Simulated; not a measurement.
# SbO6EuRb2, r2SCAN: a self-consistent calculation at fixed positions

Program: an electronic-structure code (development build), plane waves with its own PAW datasets. The cell is a known structure type with other elements put in, at an estimated volume. It was generated, and needn't be a real material.

## Input

Lengths are in Å, energies in eV and positions fractional. Keys for the starting density, mixing and convergence are left out.

```yaml
crystal:
  lattice:
    - [0.0, 4.352094, 4.352094]
    - [4.352094, 0.0, 4.352094]
    - [4.352094, 4.352094, 0.0]
  atoms:
    - { symbol: Sb, position: [0.0, 0.0, 0.0] }
    - { symbol: O, position: [0.765, 0.235, 0.235] }
    - { symbol: O, position: [0.235, 0.765, 0.235] }
    - { symbol: O, position: [0.235, 0.765, 0.765] }
    - { symbol: O, position: [0.765, 0.235, 0.765] }
    - { symbol: O, position: [0.235, 0.235, 0.765] }
    - { symbol: O, position: [0.765, 0.765, 0.235] }
    - { symbol: Eu, position: [0.5, 0.5, 0.5] }
    - { symbol: Rb, position: [0.25, 0.25, 0.25] }
    - { symbol: Rb, position: [0.75, 0.75, 0.75] }
kpoints:
  mp_grid: { grid: [4, 4, 4], shift: [0.0, 0.0, 0.0] }
magnetization:
  spin_polarized: false
scf:
  occupations: { method: fermi_dirac }
  lower_state_search: standard
hamiltonian:
  pseudopotentials: { kind: paw }
  xc: r2scan
basis:
  ecutwfc: 500
```

## Result

- Free energy: -25243.0205 eV per cell, -2524.3021 eV per atom (its zero depends on the PAW datasets)
- Energy extrapolated to zero smearing: -25242.8456 eV per cell
- Valence electrons: 86
- k-points at the start of the run: 8
- Spin: not polarised

Electrons near each atom are the smooth valence density's integral over a sphere (radii in Å: Sb 1.40, O 0.95, Eu 1.40, Rb 1.40). The spheres may overlap, only waves up to 11 Å⁻¹ are summed, and the values aren't ionic charges.

| Atom | Electrons |
|---|---|
| Sb 1 | 13.48 |
| O 2 | 5.62 |
| O 3 | 5.62 |
| O 4 | 5.62 |
| O 5 | 5.62 |
| O 6 | 5.62 |
| O 7 | 5.62 |
| Eu 8 | 14.66 |
| Rb 9 | 7.50 |
| Rb 10 | 7.50 |

Long-wave Fourier components of the smooth valence density, as its integral over the cell times exp(-iG·r), in electrons:

| h k l | d, Å | Re | Im |
|---|---|---|---|
| 0 0 1 | 5.025 | 1.66 | 0.00 |
| 0 1 0 | 5.025 | 1.66 | 0.00 |
| 1 0 0 | 5.025 | 1.66 | 0.00 |
| 1 1 1 | 5.025 | 1.66 | 0.00 |
| 0 1 1 | 4.352 | 22.1 | 0.00 |
| 1 0 1 | 4.352 | 22.1 | 0.00 |
| 1 1 0 | 4.352 | 22.1 | 0.00 |
| 0 1 -1 | 3.077 | 18.3 | 0.00 |
| 1 0 -1 | 3.077 | 18.3 | 0.00 |
| 1 1 2 | 3.077 | 18.3 | 0.00 |
| 1 2 1 | 3.077 | 18.3 | 0.00 |
| 1 -1 0 | 3.077 | 18.3 | 0.00 |
| 2 1 1 | 3.077 | 18.3 | 0.00 |
| 0 1 2 | 2.624 | -1.29 | 0.00 |

This state isn't known to be the ground state.
